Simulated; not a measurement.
# DyN, a composed functional: a self-consistent calculation at fixed positions

Program: an electronic-structure code (development build), plane waves with its own PAW datasets. The cell is a known structure type with other elements put in, at an estimated volume. It was generated, and needn't be a real material.

## Input

Lengths are in Å, energies in eV and positions fractional. Keys for the starting density, mixing and convergence are left out.

```yaml
crystal:
  lattice:
    - [0.0, 2.567947, 2.567947]
    - [2.567947, 0.0, 2.567947]
    - [2.567947, 2.567947, 0.0]
  atoms:
    - { symbol: Dy, position: [0.0, 0.0, 0.0], spin: 5.0 }
    - { symbol: "N", position: [0.5, 0.5, 0.5], spin: 0.0 }
kpoints:
  mp_grid: { grid: [6, 6, 6], shift: [0, 0, 0] }
magnetization:
  spin_polarized: true
scf:
  occupations: { method: fermi_dirac, width: 0.0388 }
hamiltonian:
  pseudopotentials: { kind: paw }
  xc:
    exchange: pbe
    correlation: pbe
    exx: { coeff: 0.497, omega: 0.222 }
basis:
  ecutwfc: 420
```

## Result

- Free energy: -10995.0803 eV per cell, -5497.5402 eV per atom (its zero depends on the PAW datasets)
- Energy extrapolated to zero smearing: -10995.0803 eV per cell
- Valence electrons: 25
- k-points at the start of the run: 16
- Spin: collinear
- Total spin moment of the cell: about 5.0 μB

Electrons near each atom are the smooth valence density's integral over a sphere (radii in Å: Dy 1.40, N 1.02). The spheres may overlap, only waves up to 11 Å⁻¹ are summed, and the values aren't ionic charges. The spin moments are the program's own, from other spheres that don't overlap.

| Atom | Electrons | Spin moment, μB |
|---|---|---|
| Dy 1 | 17.58 | 5.01 |
| N 2 | 4.77 | -0.07 |

Long-wave Fourier components of the smooth valence density, as its integral over the cell times exp(-iG·r), in electrons:

| h k l | d, Å | Re | Im |
|---|---|---|---|
| 0 0 1 | 2.965 | 8.86 | 0.00 |
| 0 1 0 | 2.965 | 8.88 | 0.00 |
| 1 0 0 | 2.965 | 8.86 | 0.00 |
| 1 1 1 | 2.965 | 8.86 | 0.00 |
| 0 1 1 | 2.568 | 14.1 | 0.00 |
| 1 0 1 | 2.568 | 14.1 | 0.00 |
| 1 1 0 | 2.568 | 14.1 | 0.00 |
| 0 1 -1 | 1.816 | 9.09 | 0.00 |
| 1 0 -1 | 1.816 | 9.08 | 0.00 |
| 1 1 2 | 1.816 | 9.08 | 0.00 |
| 1 2 1 | 1.816 | 9.09 | 0.00 |
| 1 -1 0 | 1.816 | 9.09 | 0.00 |
| 2 1 1 | 1.816 | 9.08 | 0.00 |
| 0 1 2 | 1.548 | 4.78 | 0.00 |

A later search on this cell and these settings reached a lower state, so the state above isn't the ground state. An open f shell has many self-consistent states, and a run often ends in a higher one.
